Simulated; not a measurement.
# V2O6La2, PBE +U: a self-consistent calculation at fixed positions

Program: an electronic-structure code (development build), plane waves with its own PAW datasets. The cell is a known structure type with other elements put in, at an estimated volume. It was generated, and needn't be a real material.

## Input

Lengths are in Å, energies in eV and positions fractional. Keys for the starting density, mixing and convergence are left out.

```yaml
crystal:
  lattice:
    - [0.0, 4.01556772, 4.01556772]
    - [4.01556772, 0.0, 4.01556772]
    - [4.01556772, 4.01556772, 0.0]
  symmetry: { detect: false, time_reversal: true }
  atoms:
    - { symbol: V, position: [0.0, 0.0, 0.0], spin: 2.0 }
    - { symbol: V, position: [0.5, 0.5, 0.5], spin: -2.0 }
    - { symbol: O, position: [0.75, 0.25, 0.25] }
    - { symbol: O, position: [0.25, 0.75, 0.75] }
    - { symbol: O, position: [0.25, 0.75, 0.25] }
    - { symbol: O, position: [0.75, 0.25, 0.75] }
    - { symbol: O, position: [0.25, 0.25, 0.75] }
    - { symbol: O, position: [0.75, 0.75, 0.25] }
    - { symbol: La, position: [0.25, 0.25, 0.25] }
    - { symbol: La, position: [0.75, 0.75, 0.75] }
kpoints:
  mp_grid: { grid: [4, 4, 4], shift: [0.0, 0.0, 0.0] }
magnetization:
  spin_polarized: true
scf:
  occupations: { method: gaussian, width: 0.0623 }
hamiltonian:
  pseudopotentials: { kind: paw }
  xc: pbe
  hubbard:
    projectors: all-electron-ortho-atomic
    sites: [{ species: V, l: d, u_eff: 5.5 }]
basis:
  ecutwfc: 420
```

## Result

- Free energy: -21736.1496 eV per cell, -2173.6150 eV per atom (its zero depends on the PAW datasets)
- Energy extrapolated to zero smearing: -21736.1496 eV per cell
- Valence electrons: 84
- k-points at the start of the run: 36
- Spin: collinear
- Total spin moment of the cell: about 0.0 μB

Electrons near each atom are the smooth valence density's integral over a sphere (radii in Å: V 1.40, O 0.95, La 1.40). The spheres may overlap, only waves up to 11 Å⁻¹ are summed, and the values aren't ionic charges. The spin moments are the program's own, from other spheres that don't overlap.

| Atom | Electrons | Spin moment, μB |
|---|---|---|
| V 1 | 12.79 | 1.54 |
| V 2 | 12.79 | -1.54 |
| O 3 | 5.71 | 0.00 |
| O 4 | 5.71 | 0.00 |
| O 5 | 5.71 | 0.00 |
| O 6 | 5.71 | 0.00 |
| O 7 | 5.71 | 0.00 |
| O 8 | 5.71 | 0.00 |
| La 9 | 8.03 | 0.00 |
| La 10 | 8.03 | 0.00 |

Long-wave Fourier components of the smooth valence density, as the integral over the cell of the density times exp(-iG·r), in electrons:

| h k l | d, Å | Re | Im |
|---|---|---|---|
| 0 1 0 | 4.637 | 0.02 | 0.00 |
| 1 1 1 | 4.637 | -0.02 | 0.00 |
| 0 1 1 | 4.016 | 18.1 | 0.00 |
| 1 0 1 | 4.016 | 18.1 | 0.00 |
| 1 1 0 | 4.016 | 18.1 | 0.00 |
| 0 1 -1 | 2.839 | 14.3 | 0.00 |
| 1 0 -1 | 2.839 | 14.2 | 0.00 |
| 1 1 2 | 2.839 | 14.3 | 0.00 |
| 1 2 1 | 2.839 | 14.4 | 0.00 |
| 1 -1 0 | 2.839 | 14.3 | 0.00 |
| 2 1 1 | 2.839 | 14.3 | 0.00 |
| 0 1 2 | 2.421 | -0.05 | 0.00 |
| 0 2 1 | 2.421 | 0.07 | 0.00 |
| 1 1 -1 | 2.421 | 0.05 | 0.00 |

This state isn't known to be the ground state.
